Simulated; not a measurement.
# O2Ni2Si4NaF, PBE: a self-consistent calculation at fixed positions

Program: an electronic-structure code (development build), plane waves with its own PAW datasets. The cell is a stack of two films. It was generated, and needn't be a real material.

## Input

Lengths are in Å, energies in eV and positions fractional. Keys for the starting density, mixing and convergence are left out.

```yaml
crystal:
  lattice:
    - [4.068901, 0.019069, -0.040895]
    - [0.015936, 3.420983, 0.039534]
    - [-0.095791, 0.110811, 9.764853]
  atoms:
    - { symbol: O, position: [0.261487, 0.3632, 0.049639] }
    - { symbol: O, position: [0.745741, 0.354663, 0.342819] }
    - { symbol: Ni, position: [0.254698, 0.865076, 0.445418] }
    - { symbol: Ni, position: [0.745176, 0.35286, 0.65484] }
    - { symbol: Si, position: [0.260757, 0.822158, 0.256945] }
    - { symbol: Si, position: [0.760533, 0.84307, 0.151524] }
    - { symbol: Si, position: [0.289057, 0.340851, 0.552631] }
    - { symbol: Si, position: [0.75504, 0.829317, 0.556352] }
    - { symbol: Na, position: [0.772784, 0.695279, 0.854084] }
    - { symbol: F, position: [0.272323, 0.715544, 0.840141] }
kpoints:
  mp_grid: { grid: [5, 5, 2], shift: [0.5, 0.5, 0.0] }
magnetization:
  spin_polarized: false
scf:
  occupations: { method: fermi_dirac }
  lower_state_search: "off"
hamiltonian:
  pseudopotentials: { kind: paw }
  xc: pbe
basis:
  ecutwfc: 420
```

## Result

- Free energy: -17641.0718 eV per cell, -1764.1072 eV per atom (its zero depends on the PAW datasets)
- Energy extrapolated to zero smearing: -17641.0088 eV per cell
- Valence electrons: 80
- k-points at the start of the run: 26
- Spin: not polarised

Electrons near each atom are the smooth valence density's integral over a sphere (radii in Å: O 0.95, Ni 1.38, Si 1.40, Na 1.40, F 0.96). The spheres may overlap, only waves up to 11 Å⁻¹ are summed, and the values aren't ionic charges.

| Atom | Electrons |
|---|---|
| O 1 | 5.29 |
| O 2 | 5.38 |
| Ni 3 | 18.86 |
| Ni 4 | 18.52 |
| Si 5 | 4.10 |
| Si 6 | 3.03 |
| Si 7 | 4.47 |
| Si 8 | 4.62 |
| Na 9 | 8.70 |
| F 10 | 6.65 |

Long-wave Fourier components of the smooth valence density, as its integral over the cell times exp(-iG·r), in electrons:

| h k l | d, Å | Re | Im |
|---|---|---|---|
| 0 0 1 | 9.761 | -19.7 | 10.5 |
| 0 0 2 | 4.881 | 4.70 | 5.30 |
| 1 0 0 | 4.068 | -1.72 | 0.93 |
| 1 0 -1 | 3.782 | 16.7 | 0.14 |
| 1 0 1 | 3.729 | -14.6 | 0.04 |
| 0 1 0 | 3.420 | -7.45 | 6.87 |
| 0 0 3 | 3.254 | -0.58 | -6.82 |
| 0 1 1 | 3.251 | -6.19 | -8.41 |
| 0 1 -1 | 3.205 | -7.57 | 13.3 |
| 1 0 -2 | 3.156 | -15.4 | -20.5 |
| 1 0 2 | 3.095 | 14.4 | -19.3 |
| 0 1 2 | 2.832 | -16.1 | 13.9 |
| 0 1 -2 | 2.771 | 33.4 | -3.37 |
| 1 1 0 | 2.631 | 18.1 | -15.7 |

This state isn't known to be the ground state.
